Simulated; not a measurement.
# La3Re2O10, a composed functional: a self-consistent calculation at fixed positions

Program: an electronic-structure code (development build), plane waves with its own PAW datasets. The cell is a known structure type with other elements put in, at an estimated volume. It was generated, and needn't be a real material.

## Input

Lengths are in Å, energies in eV and positions fractional. Keys for the starting density, mixing and convergence are left out.

```yaml
crystal:
  lattice:
    - [3.99142, 4.017656, 0.0]
    - [3.99142, -4.017656, 0.0]
    - [3.054932, 0.0, -6.330712]
  atoms:
    - { symbol: La, position: [0.5, 0.5, 0.0] }
    - { symbol: La, position: [0.24319, 0.75681, 0.5] }
    - { symbol: La, position: [0.75681, 0.24319, 0.5] }
    - { symbol: Re, position: [0.13397, 0.13397, 0.82162] }
    - { symbol: Re, position: [0.86603, 0.86603, 0.17838] }
    - { symbol: O, position: [0.86059, 0.86059, 0.8941] }
    - { symbol: O, position: [0.13941, 0.13941, 0.1059] }
    - { symbol: O, position: [0.37728, 0.90258, 0.78779] }
    - { symbol: O, position: [0.09742, 0.62272, 0.21221] }
    - { symbol: O, position: [0.62272, 0.09742, 0.21221] }
    - { symbol: O, position: [0.90258, 0.37728, 0.78779] }
    - { symbol: O, position: [0.40242, 0.40242, 0.71862] }
    - { symbol: O, position: [0.59758, 0.59758, 0.28138] }
    - { symbol: O, position: [0.17857, 0.17857, 0.52311] }
    - { symbol: O, position: [0.82143, 0.82143, 0.47689] }
kpoints:
  mp_grid: { grid: [4, 4, 3], shift: [0.0, 0.0, 0.0] }
magnetization:
  spin_polarized: false
scf:
  occupations: { method: fermi_dirac }
  lower_state_search: "off"
hamiltonian:
  pseudopotentials: { kind: paw }
  xc: { exchange: r2scan, correlation: pbe }
basis:
  ecutwfc: 500
```

## Result

- Free energy: -46252.6258 eV per cell, -3083.5084 eV per atom (its zero depends on the PAW datasets)
- Energy extrapolated to zero smearing: -46252.5618 eV per cell
- Valence electrons: 123
- k-points at the start of the run: 17
- Spin: not polarised

Electrons near each atom are the smooth valence density's integral over a sphere (radii in Å: La 1.40, Re 1.40, O 0.95). The spheres may overlap, only waves up to 11 Å⁻¹ are summed, and the values aren't ionic charges.

| Atom | Electrons |
|---|---|
| La 1 | 8.09 |
| La 2 | 8.11 |
| La 3 | 8.11 |
| Re 4 | 14.52 |
| Re 5 | 14.52 |
| O 6 | 5.76 |
| O 7 | 5.76 |
| O 8 | 5.75 |
| O 9 | 5.75 |
| O 10 | 5.75 |
| O 11 | 5.75 |
| O 12 | 5.83 |
| O 13 | 5.83 |
| O 14 | 5.77 |
| O 15 | 5.77 |

Long-wave Fourier components of the smooth valence density, as its integral over the cell times exp(-iG·r), in electrons:

| h k l | d, Å | Re | Im |
|---|---|---|---|
| 0 0 1 | 6.331 | 3.38 | 0.00 |
| 0 1 0 | 5.358 | 12.9 | 0.00 |
| 1 0 0 | 5.358 | 12.9 | 0.00 |
| 0 1 1 | 4.957 | 20.9 | 0.00 |
| 1 0 1 | 4.957 | 20.9 | 0.00 |
| 1 -1 0 | 4.018 | 25.3 | 0.00 |
| 1 1 1 | 3.949 | 19.8 | 0.00 |
| 1 1 0 | 3.595 | 5.25 | 0.00 |
| 0 1 -1 | 3.561 | -13.4 | 0.00 |
| 1 0 -1 | 3.561 | -13.4 | 0.00 |
| 1 -1 1 | 3.392 | 13.7 | 0.00 |
| 1 -1 -1 | 3.392 | 13.7 | 0.00 |
| 0 1 2 | 3.220 | -0.37 | 0.00 |
| 1 0 2 | 3.220 | -0.37 | 0.00 |

This state isn't known to be the ground state.
